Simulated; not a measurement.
# SbF6Na, a composed functional: a self-consistent calculation at fixed positions

Program: an electronic-structure code (development build), plane waves with its own PAW datasets. The cell matches entry 2310685 of the Crystallography Open Database, at 0.983 times its volume per atom.

## Input

Lengths are in Å, energies in eV and positions fractional. Keys for the starting density, mixing and convergence are left out.

```yaml
crystal:
  lattice:
    - [0.0, 4.069096, 4.069096]
    - [4.069096, 0.0, 4.069096]
    - [4.069096, 4.069096, 0.0]
  atoms:
    - { symbol: Sb, position: [0.0, 0.0, 0.0] }
    - { symbol: F, position: [0.783, 0.217, 0.217] }
    - { symbol: F, position: [0.217, 0.783, 0.217] }
    - { symbol: F, position: [0.217, 0.783, 0.783] }
    - { symbol: F, position: [0.783, 0.217, 0.783] }
    - { symbol: F, position: [0.217, 0.217, 0.783] }
    - { symbol: F, position: [0.783, 0.783, 0.217] }
    - { symbol: Na, position: [0.5, 0.5, 0.5] }
kpoints:
  mp_grid: { grid: [4, 4, 4], shift: [0.0, 0.0, 0.0] }
magnetization:
  spin_polarized: false
scf:
  occupations: { method: fermi_dirac }
  lower_state_search: "off"
hamiltonian:
  pseudopotentials: { kind: paw }
  xc: { exchange: r2scan, correlation: pbesol }
basis:
  ecutwfc: 500
```

## Result

- Free energy: -12869.8843 eV per cell, -1608.7355 eV per atom (its zero depends on the PAW datasets)
- Energy extrapolated to zero smearing: -12869.8843 eV per cell
- Valence electrons: 66
- k-points at the start of the run: 8
- Spin: not polarised

Electrons near each atom are the smooth valence density's integral over a sphere (radii in Å: Sb 1.40, F 0.96, Na 1.40). The spheres may overlap, only waves up to 11 Å⁻¹ are summed, and the values aren't ionic charges.

| Atom | Electrons |
|---|---|
| Sb 1 | 16.20 |
| F 2 | 6.90 |
| F 3 | 6.90 |
| F 4 | 6.90 |
| F 5 | 6.90 |
| F 6 | 6.90 |
| F 7 | 6.90 |
| Na 8 | 8.31 |

Long-wave Fourier components of the smooth valence density, as its integral over the cell times exp(-iG·r), in electrons:

| h k l | d, Å | Re | Im |
|---|---|---|---|
| 0 0 1 | 4.699 | 11.5 | 0.00 |
| 0 1 0 | 4.699 | 11.5 | 0.00 |
| 1 0 0 | 4.699 | 11.5 | 0.00 |
| 1 1 1 | 4.699 | 11.5 | 0.00 |
| 0 1 1 | 4.069 | 31.3 | 0.00 |
| 1 0 1 | 4.069 | 31.3 | 0.00 |
| 1 1 0 | 4.069 | 31.3 | 0.00 |
| 0 1 -1 | 2.877 | 5.97 | 0.00 |
| 1 0 -1 | 2.877 | 5.97 | 0.00 |
| 1 1 2 | 2.877 | 5.97 | 0.00 |
| 1 2 1 | 2.877 | 5.97 | 0.00 |
| 1 -1 0 | 2.877 | 5.97 | 0.00 |
| 2 1 1 | 2.877 | 5.97 | 0.00 |
| 0 1 2 | 2.454 | -0.37 | 0.00 |

This state isn't known to be the ground state.
